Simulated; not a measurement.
# SiNO2H3, PBE: a self-consistent calculation at fixed positions

Program: an electronic-structure code (development build), plane waves with its own PAW datasets. The system is an isolated atom, molecule or cluster in a periodic box.

## Input

Lengths are in Å, energies in eV and positions fractional. Keys for the starting density, mixing and convergence are left out.

```yaml
crystal:
  lattice:
    - [13.430102, 0.0, 0.0]
    - [0.0, 12.858847, 0.0]
    - [0.0, 0.0, 10.840534]
  atoms:
    - { symbol: Si, position: [0.463604203, 0.468553758, 0.481865241] }
    - { symbol: "N", position: [0.546195783, 0.555379556, 0.56029118] }
    - { symbol: O, position: [0.638446215, 0.540731969, 0.517209158] }
    - { symbol: O, position: [0.354924938, 0.499264307, 0.453279015] }
    - { symbol: H, position: [0.499164361, 0.370692493, 0.43970882] }
    - { symbol: H, position: [0.524057498, 0.629307507, 0.534622312] }
    - { symbol: H, position: [0.645075062, 0.581544955, 0.441887206] }
kpoints:
  mp_grid: { grid: [1, 1, 1], shift: [0.0, 0.0, 0.0] }
magnetization:
  spin_polarized: false
scf:
  occupations: { method: methfessel_paxton, width: 0.1812 }
  lower_state_search: "off"
hamiltonian:
  pseudopotentials: { kind: paw }
  xc: pbe
basis:
  ecutwfc: 420
```

## Result

- Free energy: -2199.1060 eV per cell, -314.1580 eV per atom (its zero depends on the PAW datasets)
- Energy extrapolated to zero smearing: -2199.1060 eV per cell
- Valence electrons: 24
- k-points at the start of the run: 1
- Spin: not polarised

Electrons near each atom are the smooth valence density's integral over a sphere (radii in Å: Si 1.40, N 1.02, O 0.95, H 0.66). The spheres may overlap, only waves up to 11 Å⁻¹ are summed, and the values aren't ionic charges.

| Atom | Electrons |
|---|---|
| Si 1 | 5.16 |
| N 2 | 5.55 |
| O 3 | 6.05 |
| O 4 | 5.69 |
| H 5 | 0.74 |
| H 6 | 0.94 |
| H 7 | 1.04 |

Long-wave Fourier components of the smooth valence density, as its integral over the cell times exp(-iG·r), in electrons:

| h k l | d, Å | Re | Im |
|---|---|---|---|
| 1 0 0 | 13.430 | -18.1 | 1.04 |
| 0 1 0 | 12.859 | -22.1 | 2.83 |
| 0 0 1 | 10.841 | -22.2 | -0.08 |
| 1 1 0 | 9.288 | 14.4 | -2.80 |
| 1 -1 0 | 9.288 | 18.6 | 1.34 |
| 1 0 1 | 8.435 | 14.3 | -1.52 |
| 1 0 -1 | 8.435 | 19.1 | -0.70 |
| 0 1 1 | 8.288 | 19.3 | -2.54 |
| 0 1 -1 | 8.288 | 21.7 | -2.76 |
| 1 1 1 | 7.053 | -9.84 | 2.91 |
| 1 1 -1 | 7.053 | -16.6 | 2.58 |
| 1 -1 1 | 7.053 | -16.0 | -0.53 |
| 1 -1 -1 | 7.053 | -18.4 | -1.71 |
| 2 0 0 | 6.715 | 5.28 | -2.15 |

This state isn't known to be the ground state.
